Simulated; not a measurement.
# F2H2O2Pt, r2SCAN: a self-consistent calculation at fixed positions

Program: an electronic-structure code (development build), plane waves with its own PAW datasets. The cell is a known structure type with other elements put in, at an estimated volume. It was generated, and needn't be a real material.

## Input

Lengths are in Å, energies in eV and positions fractional. Keys for the starting density, mixing and convergence are left out.

```yaml
crystal:
  lattice:
    - [0.0, 3.313304, 0.0]
    - [3.313304, 0.0, 0.0]
    - [1.656652, 1.656652, -5.620844]
  atoms:
    - { symbol: F, position: [0.75, 0.25, 0.5] }
    - { symbol: F, position: [0.25, 0.75, 0.5] }
    - { symbol: H, position: [0.3652, 0.3652, 0.2696] }
    - { symbol: H, position: [0.6348, 0.6348, 0.7304] }
    - { symbol: O, position: [0.5, 0.0, 0.0] }
    - { symbol: O, position: [0.0, 0.5, 0.0] }
    - { symbol: Pt, position: [0.0, 0.0, 0.0] }
kpoints:
  mp_grid: { grid: [6, 6, 3], shift: [0.0, 0.0, 0.0] }
magnetization:
  spin_polarized: false
scf:
  occupations: { method: fermi_dirac }
  lower_state_search: "off"
hamiltonian:
  pseudopotentials: { kind: paw }
  xc: r2scan
basis:
  ecutwfc: 500
```

## Result

- Free energy: -15306.8494 eV per cell, -2186.6928 eV per atom (its zero depends on the PAW datasets)
- Energy extrapolated to zero smearing: -15306.7768 eV per cell
- Valence electrons: 46
- k-points at the start of the run: 34
- Spin: not polarised

Electrons near each atom are the smooth valence density's integral over a sphere (radii in Å: F 0.96, H 0.66, O 0.95, Pt 1.40). The spheres may overlap, only waves up to 11 Å⁻¹ are summed, and the values aren't ionic charges.

| Atom | Electrons |
|---|---|
| F 1 | 6.53 |
| F 2 | 6.53 |
| H 3 | 0.31 |
| H 4 | 0.31 |
| O 5 | 6.32 |
| O 6 | 6.32 |
| Pt 7 | 20.26 |

Long-wave Fourier components of the smooth valence density, as its integral over the cell times exp(-iG·r), in electrons:

| h k l | d, Å | Re | Im |
|---|---|---|---|
| 0 0 1 | 5.621 | 12.6 | 0.00 |
| 0 1 0 | 3.178 | 10.6 | 0.00 |
| 0 1 1 | 3.178 | 10.6 | 0.00 |
| 1 0 0 | 3.178 | 10.6 | 0.00 |
| 1 0 1 | 3.178 | 10.6 | 0.00 |
| 0 0 2 | 2.810 | 28.1 | 0.00 |
| 0 1 2 | 2.482 | 9.22 | 0.00 |
| 0 1 -1 | 2.482 | 9.22 | 0.00 |
| 1 0 2 | 2.482 | 9.22 | 0.00 |
| 1 0 -1 | 2.482 | 9.22 | 0.00 |
| 1 1 1 | 2.343 | -7.67 | 0.00 |
| 1 -1 0 | 2.343 | -7.67 | 0.00 |
| 1 1 0 | 2.163 | 9.07 | 0.00 |
| 1 1 2 | 2.163 | 9.07 | 0.00 |

This state isn't known to be the ground state.
